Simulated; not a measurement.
# Ce2I2O6, r2SCAN +U: a self-consistent calculation at fixed positions

Program: an electronic-structure code (development build), plane waves with its own PAW datasets. The cell is a known structure type with other elements put in, at an estimated volume. It was generated, and needn't be a real material.

## Input

Lengths are in Å, energies in eV and positions fractional. Keys for the starting density, mixing and convergence are left out.

```yaml
crystal:
  lattice:
    - [0.0, 3.64866007, 5.15835103]
    - [-3.15982968, -1.82433003, 5.15835103]
    - [3.15982968, -1.82433003, 5.15835103]
  atoms:
    - { symbol: Ce, position: [0.15595, 0.15595, 0.15595], spin: 1.0 }
    - { symbol: Ce, position: [0.65595, 0.65595, 0.65595], spin: 1.0 }
    - { symbol: I, position: [0.40165, 0.40165, 0.40165] }
    - { symbol: I, position: [0.90165, 0.90165, 0.90165] }
    - { symbol: O, position: [0.1993, 0.1993, 0.6124] }
    - { symbol: O, position: [0.6993, 0.6993, 0.1124] }
    - { symbol: O, position: [0.1124, 0.6993, 0.6993] }
    - { symbol: O, position: [0.6124, 0.1993, 0.1993] }
    - { symbol: O, position: [0.1993, 0.6124, 0.1993] }
    - { symbol: O, position: [0.6993, 0.1124, 0.6993] }
kpoints:
  mp_grid: { grid: [4, 4, 4], shift: [0.0, 0.0, 0.0] }
magnetization:
  spin_polarized: true
scf:
  occupations: { method: cold, width: 0.1353 }
  lower_state_search: "off"
hamiltonian:
  pseudopotentials: { kind: paw }
  xc: r2scan
  hubbard:
    projectors: all-electron-ortho-atomic
    sites: [{ species: Ce, l: f, u_eff: 2.63 }]
basis:
  ecutwfc: 500
```

## Result

- Free energy: -31637.3211 eV per cell, -3163.7321 eV per atom (its zero depends on the PAW datasets)
- Energy extrapolated to zero smearing: -31637.3282 eV per cell
- Valence electrons: 94
- k-points at the start of the run: 13
- Spin: collinear
- Total spin moment of the cell: about 4.4 μB

Electrons near each atom are the smooth valence density's integral over a sphere (radii in Å: Ce 1.40, I 1.40, O 0.95). The spheres may overlap, only waves up to 11 Å⁻¹ are summed, and the values aren't ionic charges. The spin moments are the program's own, from other spheres that don't overlap.

| Atom | Electrons | Spin moment, μB |
|---|---|---|
| Ce 1 | 9.36 | 1.83 |
| Ce 2 | 9.36 | 1.83 |
| I 3 | 16.27 | 0.02 |
| I 4 | 16.27 | 0.02 |
| O 5 | 5.78 | 0.02 |
| O 6 | 5.78 | 0.02 |
| O 7 | 5.78 | 0.02 |
| O 8 | 5.78 | 0.02 |
| O 9 | 5.78 | 0.02 |
| O 10 | 5.78 | 0.02 |

Long-wave Fourier components of the smooth valence density, as its integral over the cell times exp(-iG·r), in electrons:

| h k l | d, Å | Re | Im |
|---|---|---|---|
| 1 1 0 | 4.468 | 2.41 | 23.8 |
| 1 0 1 | 4.468 | 2.41 | 23.8 |
| 0 1 1 | 4.468 | 2.41 | 23.8 |
| 0 1 -1 | 3.160 | 24.4 | 0.00 |
| 1 0 -1 | 3.160 | 24.4 | 0.00 |
| 1 -1 0 | 3.160 | 24.4 | 0.00 |
| 1 2 1 | 3.159 | -25.4 | 8.79 |
| 2 1 1 | 3.159 | -25.4 | 8.79 |
| 1 1 2 | 3.159 | -25.4 | 8.79 |
| 2 0 0 | 2.580 | -8.77 | -8.17 |
| 0 0 2 | 2.580 | -8.77 | -8.17 |
| 0 2 0 | 2.580 | -8.77 | -8.17 |
| 2 2 2 | 2.579 | 16.2 | -9.26 |
| 2 2 0 | 2.234 | -23.1 | 29.5 |

This state isn't known to be the ground state. An open f shell has many self-consistent states, and a run often ends in a higher one.
